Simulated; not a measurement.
# Nb2S4, a composed functional: a self-consistent calculation at fixed positions

Program: an electronic-structure code (development build), plane waves with its own PAW datasets. The cell is a known structure type with other elements put in, at an estimated volume. It was generated, and needn't be a real material.

## Input

Lengths are in Å, energies in eV and positions fractional. Keys for the starting density, mixing and convergence are left out.

```yaml
crystal:
  lattice:
    - [1.56611987, 2.71259803, 0.0]
    - [-1.56611987, 2.71259803, 0.0]
    - [0.0, 0.0, 12.23064776]
  atoms:
    - { symbol: Nb, position: [0.3333, 0.3334, 0.25], spin: 1.0 }
    - { symbol: Nb, position: [0.6666, 0.6667, 0.75], spin: 1.0 }
    - { symbol: S, position: [0.3333, 0.3334, 0.621] }
    - { symbol: S, position: [0.6666, 0.6667, 0.121] }
    - { symbol: S, position: [0.3333, 0.3334, 0.879] }
    - { symbol: S, position: [0.6667, 0.6667, 0.379] }
kpoints:
  mp_grid: { grid: [7, 7, 2], shift: [0, 0, 0] }
magnetization:
  spin_polarized: true
scf:
  occupations: { method: fermi_dirac }
hamiltonian:
  pseudopotentials: { kind: paw }
  xc: { exchange: pbesol, correlation: pbesol, exx: { coeff: 0.11 } }
basis:
  ecutwfc: 420
```

## Result

- Free energy: -12562.2743 eV per cell, -2093.7124 eV per atom (its zero depends on the PAW datasets)
- Energy extrapolated to zero smearing: -12562.2345 eV per cell
- Valence electrons: 50
- k-points at the start of the run: 50
- Spin: collinear
- Total spin moment of the cell: about 0.7 μB

Electrons near each atom are the smooth valence density's integral over a sphere (radii in Å: Nb 1.40, S 1.32). The spheres may overlap, only waves up to 11 Å⁻¹ are summed, and the values aren't ionic charges. The spin moments are the program's own, from other spheres that don't overlap.

| Atom | Electrons | Spin moment, μB |
|---|---|---|
| Nb 1 | 11.83 | 0.16 |
| Nb 2 | 11.83 | 0.16 |
| S 3 | 5.55 | 0.02 |
| S 4 | 5.55 | 0.02 |
| S 5 | 5.55 | 0.02 |
| S 6 | 5.55 | 0.02 |

Long-wave Fourier components of the smooth valence density, as its integral over the cell times exp(-iG·r), in electrons:

| h k l | d, Å | Re | Im |
|---|---|---|---|
| 0 0 2 | 6.115 | -20.7 | 0.00 |
| 0 0 4 | 3.058 | 3.06 | 0.00 |
| 0 1 0 | 2.713 | -10.4 | 0.00 |
| 1 0 0 | 2.713 | -10.4 | 0.00 |
| 1 1 0 | 2.713 | -10.4 | 0.00 |
| 0 1 1 | 2.648 | -5.13 | 0.00 |
| 0 1 -1 | 2.648 | 5.13 | 0.00 |
| 1 0 1 | 2.648 | -5.13 | 0.00 |
| 1 0 -1 | 2.648 | 5.13 | 0.00 |
| 1 1 1 | 2.648 | 5.13 | 0.00 |
| 1 1 -1 | 2.648 | -5.13 | 0.00 |
| 0 1 2 | 2.480 | 5.20 | 0.00 |
| 0 1 -2 | 2.480 | 5.20 | 0.00 |
| 1 0 2 | 2.480 | 5.20 | 0.00 |

This state isn't known to be the ground state.
